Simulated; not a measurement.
# Ni2Hg2, PBE: a self-consistent calculation at fixed positions

Program: an electronic-structure code (development build), plane waves with its own PAW datasets. The cell is strained, with displaced atoms. It was generated, and needn't be a real material.

## Input

Lengths are in Å, energies in eV and positions fractional. Keys for the starting density, mixing and convergence are left out.

```yaml
crystal:
  lattice:
    - [4.248545, 0.010907, -0.032988]
    - [0.010907, 4.341328, -0.001078]
    - [-0.024546, -0.000802, 3.143601]
  atoms:
    - { symbol: Ni, position: [0.002416, 0.504971, 0.503683] }
    - { symbol: Ni, position: [0.493721, 0.990999, 0.504267] }
    - { symbol: Hg, position: [0.991119, 0.988406, 0.000302] }
    - { symbol: Hg, position: [0.498035, 0.506179, 0.98824] }
kpoints:
  mp_grid: { grid: [4, 4, 6], shift: [0.0, 0.5, 0.5] }
magnetization:
  spin_polarized: false
scf:
  occupations: { method: fermi_dirac }
  lower_state_search: "off"
hamiltonian:
  pseudopotentials: { kind: paw }
  xc: pbe
basis:
  ecutwfc: 420
```

## Result

- Free energy: -39305.3241 eV per cell, -9826.3310 eV per atom (its zero depends on the PAW datasets)
- Energy extrapolated to zero smearing: -39305.2786 eV per cell
- Valence electrons: 76
- k-points at the start of the run: 48
- Spin: not polarised

Electrons near each atom are the smooth valence density's integral over a sphere (radii in Å: Ni 1.38, Hg 1.40). The spheres may overlap, only waves up to 11 Å⁻¹ are summed, and the values aren't ionic charges.

| Atom | Electrons |
|---|---|
| Ni 1 | 17.71 |
| Ni 2 | 17.71 |
| Hg 3 | 18.86 |
| Hg 4 | 18.86 |

Long-wave Fourier components of the smooth valence density, as its integral over the cell times exp(-iG·r), in electrons:

| h k l | d, Å | Re | Im |
|---|---|---|---|
| 0 1 0 | 4.341 | -0.05 | 3.13 |
| 1 0 0 | 4.248 | -0.01 | -0.17 |
| 0 0 1 | 3.143 | -2.00 | 1.64 |
| 1 1 0 | 3.044 | -2.24 | 0.61 |
| 1 -1 0 | 3.029 | -2.27 | 0.45 |
| 0 1 -1 | 2.546 | 0.08 | 0.85 |
| 1 0 -1 | 2.546 | -0.02 | 2.00 |
| 0 1 1 | 2.546 | -0.03 | -0.68 |
| 1 0 1 | 2.508 | 0.03 | 0.29 |
| 1 1 -1 | 2.199 | 40.2 | 1.39 |
| 1 -1 -1 | 2.193 | 40.3 | 0.22 |
| 1 1 1 | 2.174 | 39.8 | 1.51 |
| 0 2 0 | 2.171 | 39.6 | 1.16 |
| 1 -1 1 | 2.169 | 39.8 | 0.35 |

This state isn't known to be the ground state.
